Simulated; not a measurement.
# TmRh3B, PBE: a self-consistent calculation at fixed positions

Program: an electronic-structure code (development build), plane waves with its own PAW datasets. The cell is a known structure type with other elements put in, then strained and with its atoms displaced. It was generated, and needn't be a real material.

## Input

Lengths are in Å, energies in eV and positions fractional. Keys for the starting density, mixing and convergence are left out.

```yaml
crystal:
  lattice:
    - [4.091295, -0.01486, -0.002198]
    - [-0.01486, 4.133901, -0.015746]
    - [-0.002198, -0.015746, 4.084366]
  atoms:
    - { symbol: Tm, position: [0.032526, 0.978522, 0.026062] }
    - { symbol: Rh, position: [0.979678, 0.447558, 0.531051] }
    - { symbol: Rh, position: [0.481769, 0.979966, 0.480706] }
    - { symbol: Rh, position: [0.503776, 0.475371, 0.049552] }
    - { symbol: B, position: [0.5073, 0.515727, 0.48069] }
kpoints:
  mp_grid: { grid: [5, 4, 5], shift: [0.0, 0.5, 0.0] }
magnetization:
  spin_polarized: false
scf:
  occupations: { method: fermi_dirac }
  lower_state_search: "off"
hamiltonian:
  pseudopotentials: { kind: paw }
  xc: pbe
basis:
  ecutwfc: 420
```

## Result

- Free energy: -32277.6130 eV per cell, -6455.5226 eV per atom (its zero depends on the PAW datasets)
- Energy extrapolated to zero smearing: -32277.3423 eV per cell
- Valence electrons: 77
- k-points at the start of the run: 50
- Spin: not polarised

Electrons near each atom are the smooth valence density's integral over a sphere (radii in Å: Tm 1.40, Rh 1.40, B 1.15). The spheres may overlap, only waves up to 11 Å⁻¹ are summed, and the values aren't ionic charges.

| Atom | Electrons |
|---|---|
| Tm 1 | 21.13 |
| Rh 2 | 16.59 |
| Rh 3 | 16.67 |
| Rh 4 | 16.77 |
| B 5 | 4.07 |

Long-wave Fourier components of the smooth valence density, as its integral over the cell times exp(-iG·r), in electrons:

| h k l | d, Å | Re | Im |
|---|---|---|---|
| 0 1 0 | 4.134 | 3.83 | -1.96 |
| 1 0 0 | 4.091 | 2.84 | -3.14 |
| 0 0 1 | 4.084 | 2.71 | -6.34 |
| 1 -1 0 | 2.918 | 5.49 | -4.72 |
| 0 1 -1 | 2.917 | 5.33 | 4.66 |
| 1 1 0 | 2.897 | 7.54 | -7.05 |
| 0 1 1 | 2.894 | 6.64 | 0.07 |
| 1 0 -1 | 2.892 | 7.26 | -7.25 |
| 1 0 1 | 2.889 | 5.57 | 1.13 |
| 1 -1 1 | 2.380 | 34.5 | -13.0 |
| 1 1 -1 | 2.370 | 35.1 | 11.3 |
| 1 -1 -1 | 2.369 | 37.4 | -2.27 |
| 1 1 1 | 2.356 | 36.2 | 0.56 |
| 0 2 0 | 2.067 | 31.1 | 11.2 |

This state isn't known to be the ground state.
